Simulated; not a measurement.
# Hf2Si2Pb8, PBE: a self-consistent calculation at fixed positions

Program: an electronic-structure code (development build), plane waves with its own PAW datasets. The cell is a known structure type with other elements put in, then strained and with its atoms displaced. It was generated, and needn't be a real material.

## Input

Lengths are in Å, energies in eV and positions fractional. Keys for the starting density, mixing and convergence are left out.

```yaml
crystal:
  lattice:
    - [-4.372455, 4.388632, 3.962265]
    - [4.41375, -4.367213, 3.984172]
    - [4.35676, 4.351518, -3.938658]
  atoms:
    - { symbol: Hf, position: [0.864389, 0.11212, 0.754737] }
    - { symbol: Hf, position: [0.09644, 0.87233, 0.237788] }
    - { symbol: Si, position: [0.381072, 0.608727, 0.746128] }
    - { symbol: Si, position: [0.645485, 0.379684, 0.272478] }
    - { symbol: Pb, position: [0.234221, 0.185363, 0.042693] }
    - { symbol: Pb, position: [0.219915, 0.634501, 0.936515] }
    - { symbol: Pb, position: [0.637169, 0.18181, 0.437411] }
    - { symbol: Pb, position: [0.195797, 0.264813, 0.574673] }
    - { symbol: Pb, position: [0.733794, 0.823893, 0.947701] }
    - { symbol: Pb, position: [0.772419, 0.730325, 0.404785] }
    - { symbol: Pb, position: [0.385341, 0.815985, 0.576465] }
    - { symbol: Pb, position: [0.794136, 0.369254, 0.041351] }
kpoints:
  mp_grid: { grid: [3, 3, 3], shift: [0.0, 0.0, 0.5] }
magnetization:
  spin_polarized: false
scf:
  occupations: { method: fermi_dirac }
  lower_state_search: "off"
hamiltonian:
  pseudopotentials: { kind: paw }
  xc: pbe
basis:
  ecutwfc: 420
```

## Result

- Free energy: -127945.7297 eV per cell, -10662.1441 eV per atom (its zero depends on the PAW datasets)
- Energy extrapolated to zero smearing: -127945.6164 eV per cell
- Valence electrons: 172
- k-points at the start of the run: 14
- Spin: not polarised

Electrons near each atom are the smooth valence density's integral over a sphere (radii in Å: Hf 1.40, Si 1.40, Pb 1.40). The spheres may overlap, only waves up to 11 Å⁻¹ are summed, and the values aren't ionic charges.

| Atom | Electrons |
|---|---|
| Hf 1 | 24.30 |
| Hf 2 | 24.09 |
| Si 3 | 5.54 |
| Si 4 | 4.72 |
| Pb 5 | 12.28 |
| Pb 6 | 12.42 |
| Pb 7 | 12.43 |
| Pb 8 | 12.52 |
| Pb 9 | 12.56 |
| Pb 10 | 12.44 |
| Pb 11 | 12.36 |
| Pb 12 | 12.36 |

Long-wave Fourier components of the smooth valence density, as its integral over the cell times exp(-iG·r), in electrons:

| h k l | d, Å | Re | Im |
|---|---|---|---|
| 1 -1 0 | 6.202 | 4.87 | 7.35 |
| 0 0 1 | 6.179 | 5.15 | 1.98 |
| 0 1 0 | 5.919 | 30.4 | 1.40 |
| 1 0 0 | 5.895 | 24.8 | 6.07 |
| 0 1 -1 | 5.864 | -28.4 | -0.06 |
| 1 0 -1 | 5.858 | 24.5 | 3.28 |
| 1 -1 -1 | 4.385 | 60.4 | 4.30 |
| 1 -1 1 | 4.370 | -56.7 | -6.32 |
| 1 1 -1 | 3.973 | 3.47 | -1.39 |
| 1 -2 0 | 3.529 | -0.64 | 0.43 |
| 0 1 1 | 3.527 | 9.92 | 2.47 |
| 1 0 1 | 3.518 | 4.27 | -5.34 |
| 2 -1 0 | 3.514 | 2.52 | -7.54 |
| 1 -2 1 | 3.513 | -7.12 | 2.19 |

This state isn't known to be the ground state.
